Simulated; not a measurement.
# Cd2Pt4Si2S8, r2SCAN: a self-consistent calculation at fixed positions

Program: an electronic-structure code (development build), plane waves with its own PAW datasets. The cell is a known structure type with other elements put in, then strained and with its atoms displaced. It was generated, and needn't be a real material.

## Input

Lengths are in Å, energies in eV and positions fractional. Keys for the starting density, mixing and convergence are left out.

```yaml
crystal:
  lattice:
    - [7.856723, 0.00481, 0.00025]
    - [0.004097, 6.702778, 0.006901]
    - [0.000206, 0.006654, 6.458543]
  atoms:
    - { symbol: Cd, position: [0.983278, 0.353069, 0.86966] }
    - { symbol: Cd, position: [0.486948, 0.646503, 0.370104] }
    - { symbol: Pt, position: [0.245042, 0.176289, 0.364052] }
    - { symbol: Pt, position: [0.257552, 0.831074, 0.882813] }
    - { symbol: Pt, position: [0.755646, 0.183736, 0.37573] }
    - { symbol: Pt, position: [0.746274, 0.802657, 0.869984] }
    - { symbol: Si, position: [0.006749, 0.665538, 0.377898] }
    - { symbol: Si, position: [0.502789, 0.339504, 0.875475] }
    - { symbol: S, position: [0.993968, 0.381132, 0.454339] }
    - { symbol: S, position: [0.490699, 0.638027, 0.968358] }
    - { symbol: S, position: [0.991749, 0.720406, 0.044608] }
    - { symbol: S, position: [0.50893, 0.28152, 0.559148] }
    - { symbol: S, position: [0.273625, 0.174038, 0.006495] }
    - { symbol: S, position: [0.216876, 0.836363, 0.488047] }
    - { symbol: S, position: [0.727695, 0.168728, 0.967063] }
    - { symbol: S, position: [0.769965, 0.828841, 0.497399] }
kpoints:
  mp_grid: { grid: [3, 3, 3], shift: [0.5, 0.0, 0.5] }
magnetization:
  spin_polarized: false
scf:
  occupations: { method: fermi_dirac, width: 0.0154 }
  lower_state_search: "off"
hamiltonian:
  pseudopotentials: { kind: paw }
  xc: r2scan
basis:
  ecutwfc: 500
```

## Result

- Free energy: -75210.9715 eV per cell, -4700.6857 eV per atom (its zero depends on the PAW datasets)
- Energy extrapolated to zero smearing: -75210.9659 eV per cell
- Valence electrons: 168
- k-points at the start of the run: 14
- Spin: not polarised

Electrons near each atom are the smooth valence density's integral over a sphere (radii in Å: Cd 1.40, Pt 1.40, Si 1.40, S 1.32). The spheres may overlap, only waves up to 11 Å⁻¹ are summed, and the values aren't ionic charges.

| Atom | Electrons |
|---|---|
| Cd 1 | 18.63 |
| Cd 2 | 18.60 |
| Pt 3 | 17.00 |
| Pt 4 | 16.99 |
| Pt 5 | 16.96 |
| Pt 6 | 17.06 |
| Si 7 | 4.11 |
| Si 8 | 3.99 |
| S 9 | 5.69 |
| S 10 | 5.67 |
| S 11 | 5.55 |
| S 12 | 5.56 |
| S 13 | 5.48 |
| S 14 | 5.50 |
| S 15 | 5.45 |
| S 16 | 5.41 |

Long-wave Fourier components of the smooth valence density, as its integral over the cell times exp(-iG·r), in electrons:

| h k l | d, Å | Re | Im |
|---|---|---|---|
| 1 0 0 | 7.857 | 0.13 | 0.94 |
| 0 1 0 | 6.703 | 2.71 | 0.47 |
| 0 0 1 | 6.458 | 1.00 | -0.50 |
| 1 1 0 | 5.102 | 1.86 | -23.2 |
| 1 -1 0 | 5.096 | -2.14 | 16.6 |
| 1 0 1 | 4.989 | 9.97 | 14.7 |
| 1 0 -1 | 4.989 | 20.6 | -14.6 |
| 0 1 1 | 4.656 | -13.2 | 14.3 |
| 0 1 -1 | 4.646 | 13.5 | 15.3 |
| 1 1 1 | 4.007 | -9.84 | -14.4 |
| 1 -1 -1 | 4.004 | -10.4 | 9.20 |
| 1 1 -1 | 4.000 | -11.3 | 8.31 |
| 1 -1 1 | 3.998 | -6.96 | -13.5 |
| 2 0 0 | 3.928 | -18.4 | 6.45 |

This state isn't known to be the ground state.
